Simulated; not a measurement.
# V2Br6, RPBE: a self-consistent calculation at fixed positions

Program: an electronic-structure code (development build), plane waves with its own PAW datasets. The cell is a known structure type with other elements put in, then strained and with its atoms displaced. It was generated, and needn't be a real material.

## Input

Lengths are in Å, energies in eV and positions fractional. Keys for the starting density, mixing and convergence are left out.

```yaml
crystal:
  lattice:
    - [3.095456, 5.297334, 0.035747]
    - [-3.11752, 5.310072, 0.020887]
    - [-3.095879, 1.805703, 5.975024]
  atoms:
    - { symbol: V, position: [0.301987, 0.367561, 0.0258], spin: 2, spin_axis: [-0.44433, 0.25916, 0.85756] }
    - { symbol: V, position: [0.644069, 0.620118, 0.995774], spin: -2, spin_axis: [-0.44433, 0.25916, 0.85756] }
    - { symbol: Br, position: [0.124701, 0.097449, 0.204695] }
    - { symbol: Br, position: [0.760257, 0.844846, 0.240723] }
    - { symbol: Br, position: [0.486457, 0.45143, 0.247307] }
    - { symbol: Br, position: [0.89846, 0.829831, 0.743362] }
    - { symbol: Br, position: [0.238691, 0.156248, 0.777241] }
    - { symbol: Br, position: [0.577265, 0.451964, 0.800246] }
kpoints:
  mp_grid: { grid: [4, 4, 3], shift: [0.5, 0.5, 0.0] }
magnetization:
  noncollinear: true
  spin_orbit: false
scf:
  occupations: { method: fermi_dirac, width: 0.0443 }
hamiltonian:
  pseudopotentials: { kind: paw }
  xc: rpbe
basis:
  ecutwfc: 420
```

## Result

- Free energy: -22574.0093 eV per cell, -2821.7512 eV per atom (its zero depends on the PAW datasets)
- Energy extrapolated to zero smearing: -22574.0027 eV per cell
- Valence electrons: 68
- k-points at the start of the run: 24
- Spin: spinor wavefunctions
- Total spin moment of the cell: about (1.8, -1.0, -3.4) μB

Electrons near each atom are the smooth valence density's integral over a sphere (radii in Å: V 1.40, Br 1.40). The spheres may overlap, only waves up to 11 Å⁻¹ are summed, and the values aren't ionic charges. The spin moments are the program's own, under a smooth weight round each atom that overlaps its neighbours', so an atom can show some of a neighbour's spin and they needn't add up to the total.

| Atom | Electrons | Spin moment (x, y, z), μB |
|---|---|---|
| V 1 | 12.39 | 0.74, -0.43, -1.43 |
| V 2 | 12.55 | 0.74, -0.43, -1.44 |
| Br 3 | 6.19 | 0.00, 0.00, -0.01 |
| Br 4 | 6.09 | -0.01, 0.01, 0.03 |
| Br 5 | 6.47 | 0.03, -0.02, -0.06 |
| Br 6 | 6.13 | 0.00, 0.00, 0.00 |
| Br 7 | 6.11 | -0.01, 0.00, 0.01 |
| Br 8 | 6.34 | 0.03, -0.02, -0.05 |

Long-wave Fourier components of the smooth valence density, as its integral over the cell times exp(-iG·r), in electrons:

| h k l | d, Å | Re | Im |
|---|---|---|---|
| 0 0 1 | 5.973 | 26.9 | -1.60 |
| 0 1 1 | 5.146 | -15.3 | -3.00 |
| 1 0 0 | 5.141 | -11.2 | -0.33 |
| 1 1 0 | 5.071 | -4.46 | -0.29 |
| 0 1 0 | 4.604 | -11.9 | -1.91 |
| 1 1 1 | 4.585 | -3.90 | -3.92 |
| 1 0 -1 | 4.575 | -9.42 | -4.13 |
| 1 0 1 | 3.451 | -9.76 | -0.65 |
| 0 1 2 | 3.442 | -15.7 | -1.32 |
| 1 1 -1 | 3.404 | -5.14 | -2.40 |
| 1 -1 -1 | 3.106 | 12.4 | 3.25 |
| 1 2 1 | 3.078 | 4.95 | -0.24 |
| 2 1 0 | 3.067 | 2.63 | 6.31 |
| 0 0 2 | 2.986 | 0.46 | -1.78 |

This state isn't known to be the ground state.
